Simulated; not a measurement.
# Fe2Sb2S4Br2, PBE: a self-consistent calculation at fixed positions

Program: an electronic-structure code (development build), plane waves with its own PAW datasets. The cell is a known structure type with other elements put in, then strained and with its atoms displaced. It was generated, and needn't be a real material.

## Input

Lengths are in Å, energies in eV and positions fractional. Keys for the starting density, mixing and convergence are left out.

```yaml
crystal:
  lattice:
    - [-0.037723, 3.895875, -0.024526]
    - [6.456232, -2.00999, 0.089877]
    - [0.052574, 0.059398, -9.577221]
  atoms:
    - { symbol: Fe, position: [0.016113, 0.973185, 0.451155] }
    - { symbol: Sb, position: [0.32033, 0.580468, 0.824821] }
    - { symbol: Sb, position: [0.75871, 0.473082, 0.185158] }
    - { symbol: S, position: [0.86316, 0.814927, 0.754963] }
    - { symbol: S, position: [0.042924, 0.118895, 0.216352] }
    - { symbol: Br, position: [0.322088, 0.764542, 0.423405] }
    - { symbol: Br, position: [0.712992, 0.31563, 0.580824] }
    - { symbol: S, position: [0.440203, 0.749863, 0.040496] }
    - { symbol: S, position: [0.645346, 0.286744, 0.958105] }
    - { symbol: Fe, position: [0.919212, 0.98049, 0.012339] }
kpoints:
  mp_grid: { grid: [5, 3, 2], shift: [0.0, 0.0, 0.5] }
magnetization:
  spin_polarized: false
scf:
  occupations: { method: fermi_dirac }
  lower_state_search: "off"
hamiltonian:
  pseudopotentials: { kind: paw }
  xc: pbe
basis:
  ecutwfc: 420
```

## Result

- Free energy: -31102.8728 eV per cell, -3110.2873 eV per atom (its zero depends on the PAW datasets)
- Energy extrapolated to zero smearing: -31102.6768 eV per cell
- Valence electrons: 100
- k-points at the start of the run: 15
- Spin: not polarised

Electrons near each atom are the smooth valence density's integral over a sphere (radii in Å: Fe 1.40, Sb 1.40, S 1.32, Br 1.40). The spheres may overlap, only waves up to 11 Å⁻¹ are summed, and the values aren't ionic charges.

| Atom | Electrons |
|---|---|
| Fe 1 | 15.43 |
| Sb 2 | 13.13 |
| Sb 3 | 12.83 |
| S 4 | 5.31 |
| S 5 | 5.27 |
| Br 6 | 6.23 |
| Br 7 | 5.96 |
| S 8 | 5.57 |
| S 9 | 5.21 |
| Fe 10 | 15.80 |

Long-wave Fourier components of the smooth valence density, as its integral over the cell times exp(-iG·r), in electrons:

| h k l | d, Å | Re | Im |
|---|---|---|---|
| 0 0 1 | 9.577 | 13.2 | -5.83 |
| 0 1 0 | 6.437 | 7.63 | 9.94 |
| 0 1 -1 | 5.358 | -1.19 | 7.43 |
| 0 1 1 | 5.327 | -14.0 | -6.28 |
| 0 0 2 | 4.788 | 14.6 | 5.04 |
| 0 1 -2 | 3.854 | 40.6 | -4.77 |
| 0 1 2 | 3.830 | 19.3 | 6.55 |
| 1 -1 0 | 3.748 | 17.1 | 1.73 |
| 1 0 0 | 3.708 | 17.4 | 9.44 |
| 1 -1 1 | 3.507 | -10.6 | 7.22 |
| 1 -1 -1 | 3.474 | 14.8 | 12.9 |
| 1 0 1 | 3.470 | 4.89 | -1.05 |
| 1 0 -1 | 3.447 | -14.0 | 17.0 |
| 0 2 0 | 3.218 | 23.6 | 5.62 |

This state isn't known to be the ground state.
